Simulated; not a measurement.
# NH3, PBE: a self-consistent calculation at fixed positions

Program: an electronic-structure code (development build), plane waves with its own PAW datasets. The system is an isolated atom, molecule or cluster in a periodic box.

## Input

Lengths are in Å, energies in eV and positions fractional. Keys for the starting density, mixing and convergence are left out.

```yaml
crystal:
  lattice:
    - [8.552116, 0.0, 0.0]
    - [0.0, 8.674733, 0.0]
    - [0.0, 0.0, 7.679687]
  atoms:
    - { symbol: "N", position: [0.476312461, 0.514995048, 0.538733675] }
    - { symbol: H, position: [0.414211066, 0.591643776, 0.461266325] }
    - { symbol: H, position: [0.585788934, 0.499352061, 0.465116768] }
    - { symbol: H, position: [0.426482418, 0.408356224, 0.535274269] }
kpoints:
  mp_grid: { grid: [1, 1, 1], shift: [0.0, 0.0, 0.0] }
magnetization:
  spin_polarized: false
scf:
  occupations: { method: fermi_dirac }
  lower_state_search: "off"
hamiltonian:
  pseudopotentials: { kind: paw }
  xc: pbe
basis:
  ecutwfc: 420
```

## Result

- Free energy: -432.5048 eV per cell, -108.1262 eV per atom (its zero depends on the PAW datasets)
- Energy extrapolated to zero smearing: -432.5048 eV per cell
- Valence electrons: 8
- k-points at the start of the run: 1
- Spin: not polarised

Electrons near each atom are the smooth valence density's integral over a sphere (radii in Å: N 1.02, H 0.66). The spheres may overlap, only waves up to 11 Å⁻¹ are summed, and the values aren't ionic charges.

| Atom | Electrons |
|---|---|
| N 1 | 5.33 |
| H 2 | 0.92 |
| H 3 | 0.83 |
| H 4 | 0.96 |

Long-wave Fourier components of the smooth valence density, as its integral over the cell times exp(-iG·r), in electrons:

| h k l | d, Å | Re | Im |
|---|---|---|---|
| 0 1 0 | 8.675 | -7.31 | 0.51 |
| 1 0 0 | 8.552 | -7.22 | -1.10 |
| 0 0 1 | 7.680 | -7.17 | 1.10 |
| 1 1 0 | 6.090 | 6.71 | 0.48 |
| 1 -1 0 | 6.090 | 6.53 | 1.40 |
| 0 1 1 | 5.750 | 6.57 | -1.48 |
| 0 1 -1 | 5.750 | 6.56 | 0.59 |
| 1 0 1 | 5.714 | 6.69 | -0.06 |
| 1 0 -1 | 5.714 | 6.26 | 2.05 |
| 1 1 1 | 4.772 | -6.23 | 0.48 |
| 1 1 -1 | 4.772 | -5.84 | -1.38 |
| 1 -1 1 | 4.772 | -6.08 | -0.21 |
| 1 -1 -1 | 4.772 | -5.66 | -2.29 |
| 0 2 0 | 4.337 | 5.63 | -0.85 |

This state isn't known to be the ground state.
